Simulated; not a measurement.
# H8Cl2N4Zn, PBE: a self-consistent calculation at fixed positions

Program: an electronic-structure code (development build), plane waves with its own PAW datasets. The cell is strained, with displaced atoms. It was generated, and needn't be a real material.

## Input

Lengths are in Å, energies in eV and positions fractional. Keys for the starting density, mixing and convergence are left out.

```yaml
crystal:
  lattice:
    - [4.524961, 3.960123, -0.033418]
    - [4.553059, -3.992018, 0.036473]
    - [1.115255, 0.031192, -4.025284]
  atoms:
    - { symbol: H, position: [0.32903, 0.01772, 0.460396] }
    - { symbol: H, position: [0.991979, 0.693615, 0.557803] }
    - { symbol: H, position: [0.6689, 0.998083, 0.529321] }
    - { symbol: H, position: [0.985857, 0.329035, 0.459963] }
    - { symbol: Cl, position: [0.279989, 0.286298, 0.999179] }
    - { symbol: Cl, position: [0.709094, 0.703858, 0.004379] }
    - { symbol: "N", position: [0.24203, 0.852805, 0.632664] }
    - { symbol: "N", position: [0.157153, 0.761302, 0.409834] }
    - { symbol: "N", position: [0.765692, 0.130661, 0.376546] }
    - { symbol: "N", position: [0.87459, 0.227683, 0.613965] }
    - { symbol: H, position: [0.393849, 0.713486, 0.668899] }
    - { symbol: H, position: [0.257076, 0.61559, 0.323015] }
    - { symbol: H, position: [0.616746, 0.260508, 0.32244] }
    - { symbol: H, position: [0.737046, 0.381692, 0.668312] }
    - { symbol: Zn, position: [0.979681, 0.00065, 0.028631] }
kpoints:
  mp_grid: { grid: [3, 3, 5], shift: [0.5, 0.0, 0.0] }
magnetization:
  spin_polarized: false
scf:
  occupations: { method: fermi_dirac }
  lower_state_search: "off"
hamiltonian:
  pseudopotentials: { kind: paw }
  xc: pbe
basis:
  ecutwfc: 420
```

## Result

- Free energy: -7144.0650 eV per cell, -476.2710 eV per atom (its zero depends on the PAW datasets)
- Energy extrapolated to zero smearing: -7144.0650 eV per cell
- Valence electrons: 54
- k-points at the start of the run: 23
- Spin: not polarised

Electrons near each atom are the smooth valence density's integral over a sphere (radii in Å: H 0.66, Cl 1.28, N 1.02, Zn 1.40). The spheres may overlap, only waves up to 11 Å⁻¹ are summed, and the values aren't ionic charges.

| Atom | Electrons |
|---|---|
| H 1 | 0.68 |
| H 2 | 0.79 |
| H 3 | 0.86 |
| H 4 | 0.99 |
| Cl 5 | 6.20 |
| Cl 6 | 6.20 |
| N 7 | 5.30 |
| N 8 | 5.47 |
| N 9 | 5.26 |
| N 10 | 5.24 |
| H 11 | 0.73 |
| H 12 | 0.86 |
| H 13 | 0.76 |
| H 14 | 0.71 |
| Zn 15 | 11.42 |

Long-wave Fourier components of the smooth valence density, as its integral over the cell times exp(-iG·r), in electrons:

| h k l | d, Å | Re | Im |
|---|---|---|---|
| 0 1 0 | 5.918 | 13.9 | 0.18 |
| 1 0 0 | 5.851 | 13.8 | 0.75 |
| 1 1 0 | 4.374 | 15.0 | 0.46 |
| 0 0 1 | 4.025 | 3.53 | -1.19 |
| 1 -1 0 | 3.975 | 5.05 | 2.38 |
| 1 0 1 | 3.659 | 4.43 | 0.41 |
| 0 1 1 | 3.622 | 2.39 | -2.13 |
| 1 1 1 | 3.457 | -0.69 | -0.59 |
| 0 1 -1 | 3.096 | 2.91 | 1.12 |
| 1 0 -1 | 3.055 | 1.29 | 2.35 |
| 0 2 0 | 2.959 | -5.91 | -1.18 |
| 2 0 0 | 2.925 | -6.32 | 2.33 |
| 1 -1 1 | 2.854 | 23.3 | -1.14 |
| 1 -1 -1 | 2.804 | 21.6 | 2.12 |

This state isn't known to be the ground state.
